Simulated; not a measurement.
# Zn2C2O6, r2SCAN: a self-consistent calculation at fixed positions

Program: an electronic-structure code (development build), plane waves with its own PAW datasets. The cell is strained, with displaced atoms. It was generated, and needn't be a real material.

## Input

Lengths are in Å, energies in eV and positions fractional. Keys for the starting density, mixing and convergence are left out.

```yaml
crystal:
  lattice:
    - [4.68708, 0.005195, -0.020017]
    - [-2.339041, 4.058993, 0.082033]
    - [-2.363587, 1.440788, 4.913021]
  atoms:
    - { symbol: Zn, position: [0.006544, 0.002467, 0.003715] }
    - { symbol: Zn, position: [0.488351, 0.495876, 0.494652] }
    - { symbol: C, position: [0.250473, 0.758135, 0.749782] }
    - { symbol: C, position: [0.752551, 0.25152, 0.256611] }
    - { symbol: O, position: [0.528777, 0.745949, 0.747204] }
    - { symbol: O, position: [0.25909, 0.025391, 0.753768] }
    - { symbol: O, position: [0.972448, 0.468611, 0.751457] }
    - { symbol: O, position: [0.465599, 0.248028, 0.248424] }
    - { symbol: O, position: [0.75202, 0.977477, 0.254692] }
    - { symbol: O, position: [0.030519, 0.534581, 0.250994] }
kpoints:
  mp_grid: { grid: [5, 5, 4], shift: [0.0, 0.0, 0.0] }
magnetization:
  spin_polarized: false
scf:
  occupations: { method: gaussian, width: 0.011 }
  lower_state_search: "off"
hamiltonian:
  pseudopotentials: { kind: paw }
  xc: r2scan
basis:
  ecutwfc: 500
```

## Result

- Free energy: -10566.0144 eV per cell, -1056.6014 eV per atom (its zero depends on the PAW datasets)
- Energy extrapolated to zero smearing: -10566.0144 eV per cell
- Valence electrons: 68
- k-points at the start of the run: 51
- Spin: not polarised

Electrons near each atom are the smooth valence density's integral over a sphere (radii in Å: Zn 1.40, C 1.06, O 0.95). The spheres may overlap, only waves up to 11 Å⁻¹ are summed, and the values aren't ionic charges.

| Atom | Electrons |
|---|---|
| Zn 1 | 11.47 |
| Zn 2 | 11.48 |
| C 3 | 5.74 |
| C 4 | 5.68 |
| O 5 | 5.94 |
| O 6 | 6.08 |
| O 7 | 5.95 |
| O 8 | 5.97 |
| O 9 | 6.01 |
| O 10 | 5.98 |

Long-wave Fourier components of the smooth valence density, as the integral over the cell of the density times exp(-iG·r), in electrons:

| h k l | d, Å | Re | Im |
|---|---|---|---|
| 0 0 1 | 4.877 | -0.18 | -0.55 |
| 1 -1 -1 | 3.933 | 0.10 | -0.30 |
| 1 0 0 | 3.926 | -0.16 | -1.32 |
| 0 1 0 | 3.876 | 0.11 | -0.37 |
| 0 1 1 | 3.605 | 7.13 | -0.02 |
| 1 0 -1 | 3.537 | 7.49 | 0.24 |
| 1 -1 0 | 3.509 | 6.94 | 0.08 |
| 1 -1 -2 | 2.751 | 25.1 | 0.38 |
| 1 0 1 | 2.733 | 24.6 | -0.30 |
| 0 1 -1 | 2.670 | 24.4 | -0.01 |
| 0 0 2 | 2.438 | -11.0 | 0.59 |
| 0 1 2 | 2.415 | 0.09 | -0.88 |
| 1 0 -2 | 2.363 | 0.28 | -0.10 |
| 1 1 0 | 2.346 | 7.84 | 0.34 |

This state isn't known to be the ground state.
